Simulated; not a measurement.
# Cl7Tb6, PBE: a self-consistent calculation at fixed positions

Program: an electronic-structure code (development build), plane waves with its own PAW datasets. The cell is a known structure type with other elements put in, then strained and with its atoms displaced. It was generated, and needn't be a real material.

## Input

Lengths are in Å, energies in eV and positions fractional. Keys for the starting density, mixing and convergence are left out.

```yaml
crystal:
  lattice:
    - [-0.010162, 3.576816, 0.013736]
    - [9.861873, -1.815963, 0.024501]
    - [-3.471853, 1.762839, -9.403777]
  atoms:
    - { symbol: Cl, position: [0.381915, 0.844306, 0.041519] }
    - { symbol: Cl, position: [0.639601, 0.157889, 0.935472] }
    - { symbol: Cl, position: [0.169872, 0.490784, 0.156529] }
    - { symbol: Cl, position: [0.841854, 0.502952, 0.84168] }
    - { symbol: Tb, position: [0.140897, 0.661733, 0.402117] }
    - { symbol: Tb, position: [0.866369, 0.321714, 0.582372] }
    - { symbol: Tb, position: [0.291469, 0.990989, 0.366803] }
    - { symbol: Tb, position: [0.663521, 0.009502, 0.640074] }
    - { symbol: Tb, position: [0.779476, 0.700236, 0.166787] }
    - { symbol: Tb, position: [0.220608, 0.307473, 0.848746] }
    - { symbol: Cl, position: [0.495078, 0.48292, 0.493139] }
    - { symbol: Cl, position: [0.076031, 0.835074, 0.712584] }
    - { symbol: Cl, position: [0.936965, 0.163813, 0.270799] }
kpoints:
  mp_grid: { grid: [5, 2, 2], shift: [0.0, 0.0, 0.0] }
magnetization:
  spin_polarized: false
scf:
  occupations: { method: fermi_dirac }
  lower_state_search: "off"
hamiltonian:
  pseudopotentials: { kind: paw }
  xc: pbe
basis:
  ecutwfc: 420
```

## Result

- Free energy: -67208.2447 eV per cell, -5169.8650 eV per atom (its zero depends on the PAW datasets)
- Energy extrapolated to zero smearing: -67205.9489 eV per cell
- Valence electrons: 163
- k-points at the start of the run: 12
- Spin: not polarised

Electrons near each atom are the smooth valence density's integral over a sphere (radii in Å: Cl 1.28, Tb 1.40). The spheres may overlap, only waves up to 11 Å⁻¹ are summed, and the values aren't ionic charges.

| Atom | Electrons |
|---|---|
| Cl 1 | 6.20 |
| Cl 2 | 6.28 |
| Cl 3 | 6.37 |
| Cl 4 | 6.34 |
| Tb 5 | 17.04 |
| Tb 6 | 16.99 |
| Tb 7 | 16.93 |
| Tb 8 | 16.96 |
| Tb 9 | 17.01 |
| Tb 10 | 17.06 |
| Cl 11 | 6.29 |
| Cl 12 | 6.24 |
| Cl 13 | 6.21 |

Long-wave Fourier components of the smooth valence density, as its integral over the cell times exp(-iG·r), in electrons:

| h k l | d, Å | Re | Im |
|---|---|---|---|
| 0 0 1 | 9.399 | -23.5 | -1.40 |
| 0 1 0 | 9.238 | 1.25 | -1.62 |
| 0 1 -1 | 8.164 | -47.9 | -1.68 |
| 0 1 1 | 5.673 | 25.6 | 2.56 |
| 0 1 -2 | 4.943 | -16.3 | -1.54 |
| 0 2 -1 | 4.872 | 11.2 | 0.55 |
| 0 0 2 | 4.700 | -4.82 | 3.26 |
| 0 2 0 | 4.619 | -3.56 | 0.91 |
| 0 2 -2 | 4.082 | -9.99 | 2.87 |
| 0 1 2 | 3.700 | 0.34 | -6.80 |
| 0 2 1 | 3.670 | -46.4 | 1.55 |
| 1 -1 1 | 3.494 | 10.2 | -1.80 |
| 1 0 0 | 3.494 | 13.5 | -2.04 |
| 1 -1 0 | 3.421 | -21.1 | 1.20 |

This state isn't known to be the ground state.
